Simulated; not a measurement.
# Ru3Zr3Si3, r2SCAN with spin-orbit coupling: a self-consistent calculation at fixed positions

Program: an electronic-structure code (development build), plane waves with its own PAW datasets. The cell matches entry 1527597 of the Crystallography Open Database, at 0.978 times its volume per atom.

## Input

Lengths are in Å, energies in eV and positions fractional. Keys for the starting density, mixing and convergence are left out.

```yaml
crystal:
  lattice:
    - [3.317681, 5.746392, 0.0]
    - [-3.317681, 5.746392, 0.0]
    - [0.0, 0.0, 3.645091]
  atoms:
    - { symbol: Ru, position: [0.248, 0.752, 0.0] }
    - { symbol: Ru, position: [0.752, 0.0, 0.0] }
    - { symbol: Ru, position: [0.0, 0.248, 0.0] }
    - { symbol: Zr, position: [0.58, 0.42, 0.5] }
    - { symbol: Zr, position: [0.42, 0.0, 0.5] }
    - { symbol: Zr, position: [0.0, 0.58, 0.5] }
    - { symbol: Si, position: [0.0, 0.0, 0.5] }
    - { symbol: Si, position: [0.3333, 0.3334, 0.0] }
    - { symbol: Si, position: [0.6667, 0.6666, 0.0] }
kpoints:
  mp_grid: { grid: [3, 3, 5], shift: [0.0, 0.0, 0.0] }
magnetization:
  noncollinear: true
  spin_orbit: true
scf:
  occupations: { method: fermi_dirac }
hamiltonian:
  pseudopotentials: { kind: paw_fr }
  xc: r2scan
basis:
  ecutwfc: 500
```

## Result

- Free energy: -32148.1549 eV per cell, -3572.0172 eV per atom (its zero depends on the PAW datasets)
- Energy extrapolated to zero smearing: -32148.0784 eV per cell
- Valence electrons: 96
- k-points at the start of the run: 12
- Spin: spinor wavefunctions, with every site's spin moment under 0.01 μB

Electrons near each atom are the smooth valence density's integral over a sphere (radii in Å: Ru 1.40, Zr 1.40, Si 1.40). The spheres may overlap, only waves up to 11 Å⁻¹ are summed, and the values aren't ionic charges.

| Atom | Electrons |
|---|---|
| Ru 1 | 15.43 |
| Ru 2 | 15.43 |
| Ru 3 | 15.43 |
| Zr 4 | 10.16 |
| Zr 5 | 10.16 |
| Zr 6 | 10.16 |
| Si 7 | 4.09 |
| Si 8 | 3.93 |
| Si 9 | 3.93 |

Long-wave Fourier components of the smooth valence density, as its integral over the cell times exp(-iG·r), in electrons:

| h k l | d, Å | Re | Im |
|---|---|---|---|
| 0 1 0 | 5.746 | 6.88 | 0.00 |
| 1 0 0 | 5.746 | 6.89 | 0.00 |
| 1 1 0 | 5.746 | 6.89 | 0.00 |
| 0 0 1 | 3.645 | 13.9 | 0.00 |
| 1 -1 0 | 3.318 | -14.0 | 8.95 |
| 1 2 0 | 3.318 | -14.0 | 8.95 |
| 2 1 0 | 3.318 | -14.0 | -8.95 |
| 0 1 1 | 3.078 | 12.4 | 0.00 |
| 0 1 -1 | 3.078 | 12.4 | 0.00 |
| 1 0 1 | 3.078 | 12.4 | 0.00 |
| 1 0 -1 | 3.078 | 12.4 | 0.00 |
| 1 1 1 | 3.078 | 12.4 | 0.00 |
| 1 1 -1 | 3.078 | 12.4 | 0.00 |
| 0 2 0 | 2.873 | 2.20 | 0.00 |

This state isn't known to be the ground state.
